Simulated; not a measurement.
# Tl2HgSnSe4, r2SCAN: a self-consistent calculation at fixed positions

Program: an electronic-structure code (development build), plane waves with its own PAW datasets. The cell is a known structure type with other elements put in, then strained and with its atoms displaced. It was generated, and needn't be a real material. It carries a charge of +2 e.

## Input

Lengths are in Å, energies in eV and positions fractional. Keys for the starting density, mixing and convergence are left out.

```yaml
crystal:
  lattice:
    - [-3.986949, 3.987938, 3.397647]
    - [4.009125, -4.002522, 3.440775]
    - [3.97517, 3.990742, -3.414757]
  atoms:
    - { symbol: Tl, position: [0.513722, 0.978505, 0.487631] }
    - { symbol: Tl, position: [0.02204, 0.515193, 0.506649] }
    - { symbol: Hg, position: [0.507407, 0.514328, 0.973997] }
    - { symbol: Sn, position: [0.032236, 0.980389, 0.999331] }
    - { symbol: Se, position: [0.431693, 0.437292, 0.370137] }
    - { symbol: Se, position: [0.57871, 0.957717, 0.996683] }
    - { symbol: Se, position: [0.066817, 0.050538, 0.625923] }
    - { symbol: Se, position: [0.953853, 0.586369, 0.014638] }
kpoints:
  mp_grid: { grid: [4, 4, 3], shift: [0.0, 0.0, 0.0] }
magnetization:
  spin_polarized: false
scf:
  occupations: { method: fermi_dirac }
  lower_state_search: "off"
hamiltonian:
  pseudopotentials: { kind: paw }
  xc: r2scan
total_charge: 2
basis:
  ecutwfc: 500
```

## Result

- Free energy: -64714.9821 eV per cell, -8089.3728 eV per atom (its zero depends on the PAW datasets)
- Energy extrapolated to zero smearing: -64714.8855 eV per cell
- Valence electrons: 122
- k-points at the start of the run: 26
- Spin: not polarised

Electrons near each atom are the smooth valence density's integral over a sphere (radii in Å: Tl 1.40, Hg 1.40, Sn 1.40, Se 1.40). The spheres may overlap, only waves up to 11 Å⁻¹ are summed, and the values aren't ionic charges.

| Atom | Electrons |
|---|---|
| Tl 1 | 11.04 |
| Tl 2 | 11.05 |
| Hg 3 | 18.42 |
| Sn 4 | 12.05 |
| Se 5 | 14.72 |
| Se 6 | 14.71 |
| Se 7 | 14.75 |
| Se 8 | 14.88 |

Long-wave Fourier components of the smooth valence density, as the integral over the cell of the density times exp(-iG·r), in electrons:

| h k l | d, Å | Re | Im |
|---|---|---|---|
| 1 -1 0 | 5.652 | 15.7 | -1.83 |
| 0 0 1 | 5.635 | 16.1 | 1.22 |
| 0 1 0 | 5.210 | -3.85 | 6.36 |
| 0 1 -1 | 5.203 | -3.91 | 1.81 |
| 1 0 0 | 5.181 | -4.77 | -2.86 |
| 1 0 -1 | 5.177 | -4.86 | 2.27 |
| 1 -1 -1 | 3.992 | 6.21 | -7.87 |
| 1 -1 1 | 3.989 | 6.69 | -1.67 |
| 1 1 -1 | 3.419 | -8.86 | -2.48 |
| 1 -2 0 | 3.178 | -8.11 | 24.6 |
| 1 -2 1 | 3.175 | -7.34 | 21.9 |
| 0 1 1 | 3.167 | -3.84 | 28.0 |
| 0 1 -2 | 3.162 | -3.40 | 33.9 |
| 1 0 1 | 3.160 | -3.86 | 26.5 |

This state isn't known to be the ground state.
